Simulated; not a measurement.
# La2, a composed functional: a self-consistent calculation at fixed positions

Program: an electronic-structure code (development build), plane waves with its own PAW datasets. The cell is a known structure type with other elements put in, at an estimated volume. It was generated, and needn't be a real material.

## Input

Lengths are in Å, energies in eV and positions fractional. Keys for the starting density, mixing and convergence are left out.

```yaml
crystal:
  lattice:
    - [1.951554, 3.38019, 0.0]
    - [-1.951554, 3.38019, 0.0]
    - [0.0, 0.0, 6.19209]
  atoms:
    - { symbol: La, position: [0.3333, 0.3334, 0.25] }
    - { symbol: La, position: [0.6666, 0.6667, 0.75] }
kpoints:
  mp_grid: { grid: [3, 3, 2], shift: [0, 0, 0] }
magnetization:
  spin_polarized: false
scf:
  occupations: { method: methfessel_paxton, width: 0.0167 }
hamiltonian:
  pseudopotentials: { kind: paw }
  xc:
    exchange: pbe
    correlation: pbe
    exx: { coeff: 0.389, omega: 0.175 }
basis:
  ecutwfc: 420
```

## Result

The hybrid ran on the mesh above. Its free energy and density were then corrected to a 5×5×3 mesh, by adding the change that a PBE run showed between the two meshes.

- Free energy: -12513.8418 eV per cell, -6256.9209 eV per atom (its zero depends on the PAW datasets)
- Valence electrons: 22
- k-points at the start of the run: 8
- Spin: not polarised

Electrons near each atom are the smooth valence density's integral over a sphere (radii in Å: La 1.40). The spheres may overlap, only waves up to 11 Å⁻¹ are summed, and the values aren't ionic charges.

| Atom | Electrons |
|---|---|
| La 1 | 8.14 |
| La 2 | 8.14 |

Long-wave Fourier components of the smooth valence density, as its integral over the cell times exp(-iG·r), in electrons:

| h k l | d, Å | Re | Im |
|---|---|---|---|
| 0 1 0 | 3.380 | -4.69 | 0.00 |
| 1 0 0 | 3.380 | -4.69 | 0.00 |
| 1 1 0 | 3.380 | -4.68 | 0.00 |
| 0 0 2 | 3.096 | -8.17 | 0.00 |
| 0 1 1 | 2.967 | -6.61 | 0.00 |
| 0 1 -1 | 2.967 | 6.61 | 0.00 |
| 1 0 1 | 2.967 | -6.61 | 0.00 |
| 1 0 -1 | 2.967 | 6.61 | 0.00 |
| 1 1 1 | 2.967 | 6.55 | 0.00 |
| 1 1 -1 | 2.967 | -6.55 | 0.00 |
| 0 1 2 | 2.283 | 2.32 | 0.00 |
| 0 1 -2 | 2.283 | 2.32 | 0.00 |
| 1 0 2 | 2.283 | 2.32 | 0.00 |
| 1 0 -2 | 2.283 | 2.32 | 0.00 |

A later search on this cell and these settings reached a lower state, so the state above isn't the ground state.
